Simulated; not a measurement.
# Sc2Fe2O6, a composed functional: a self-consistent calculation at fixed positions

Program: an electronic-structure code (development build), plane waves with its own PAW datasets. The cell is strained, with displaced atoms. It was generated, and needn't be a real material. It carries a charge of -1 e.

## Input

Lengths are in Å, energies in eV and positions fractional. Keys for the starting density, mixing and convergence are left out.

```yaml
crystal:
  lattice:
    - [2.697512, 4.635095, -0.035113]
    - [-2.682291, 4.626308, -0.035072]
    - [-0.005111, -3.123353, 4.809005]
  atoms:
    - { symbol: Sc, position: [0.235766, 0.20157, 0.639387] }
    - { symbol: Sc, position: [0.703478, 0.735487, 0.165813] }
    - { symbol: Fe, position: [0.016317, 0.965503, 0.988217] }
    - { symbol: Fe, position: [0.531088, 0.503872, 0.516311] }
    - { symbol: O, position: [0.131867, 0.417916, 0.353298] }
    - { symbol: O, position: [0.775706, 0.093871, 0.286384] }
    - { symbol: O, position: [0.404549, 0.779984, 0.340192] }
    - { symbol: O, position: [0.255796, 0.922306, 0.792741] }
    - { symbol: O, position: [0.894862, 0.62456, 0.828113] }
    - { symbol: O, position: [0.67503, 0.264273, 0.864271] }
kpoints:
  mp_grid: { grid: [4, 4, 4], shift: [0.0, 0.0, 0.5] }
magnetization:
  spin_polarized: false
scf:
  occupations: { method: fermi_dirac }
  lower_state_search: "off"
hamiltonian:
  pseudopotentials: { kind: paw }
  xc: { exchange: r2scan, correlation: pbe }
total_charge: -1
basis:
  ecutwfc: 500
```

## Result

- Free energy: -16660.2014 eV per cell, -1666.0201 eV per atom (its zero depends on the PAW datasets)
- Energy extrapolated to zero smearing: -16660.0846 eV per cell
- Valence electrons: 91
- k-points at the start of the run: 32
- Spin: not polarised

Electrons near each atom are the smooth valence density's integral over a sphere (radii in Å: Sc 1.40, Fe 1.40, O 0.95). The spheres may overlap, only waves up to 11 Å⁻¹ are summed, and the values aren't ionic charges.

| Atom | Electrons |
|---|---|
| Sc 1 | 9.81 |
| Sc 2 | 9.94 |
| Fe 3 | 16.15 |
| Fe 4 | 15.86 |
| O 5 | 5.69 |
| O 6 | 5.77 |
| O 7 | 5.79 |
| O 8 | 5.74 |
| O 9 | 5.75 |
| O 10 | 5.74 |

Long-wave Fourier components of the smooth valence density, as the integral over the cell of the density times exp(-iG·r), in electrons:

| h k l | d, Å | Re | Im |
|---|---|---|---|
| 0 0 1 | 4.785 | -0.98 | 1.50 |
| 1 1 -1 | 4.426 | 0.19 | 2.88 |
| 1 0 0 | 4.421 | 0.28 | 1.95 |
| 0 1 0 | 4.410 | 2.61 | 4.08 |
| 1 0 -1 | 3.921 | 13.9 | 6.87 |
| 0 1 -1 | 3.913 | 14.3 | 7.84 |
| 1 1 0 | 3.864 | 13.8 | -8.42 |
| 1 1 -2 | 2.858 | 27.0 | -8.34 |
| 1 0 1 | 2.833 | 28.4 | 11.5 |
| 0 1 1 | 2.830 | 27.9 | 8.44 |
| 1 -1 0 | 2.690 | 19.9 | -4.43 |
| 2 1 -1 | 2.681 | 21.0 | -5.87 |
| 1 2 -1 | 2.674 | 18.6 | -0.90 |
| 1 0 -2 | 2.453 | 0.19 | -5.82 |

This state isn't known to be the ground state. Spin polarisation was switched off, and a magnetic state may lie much lower.
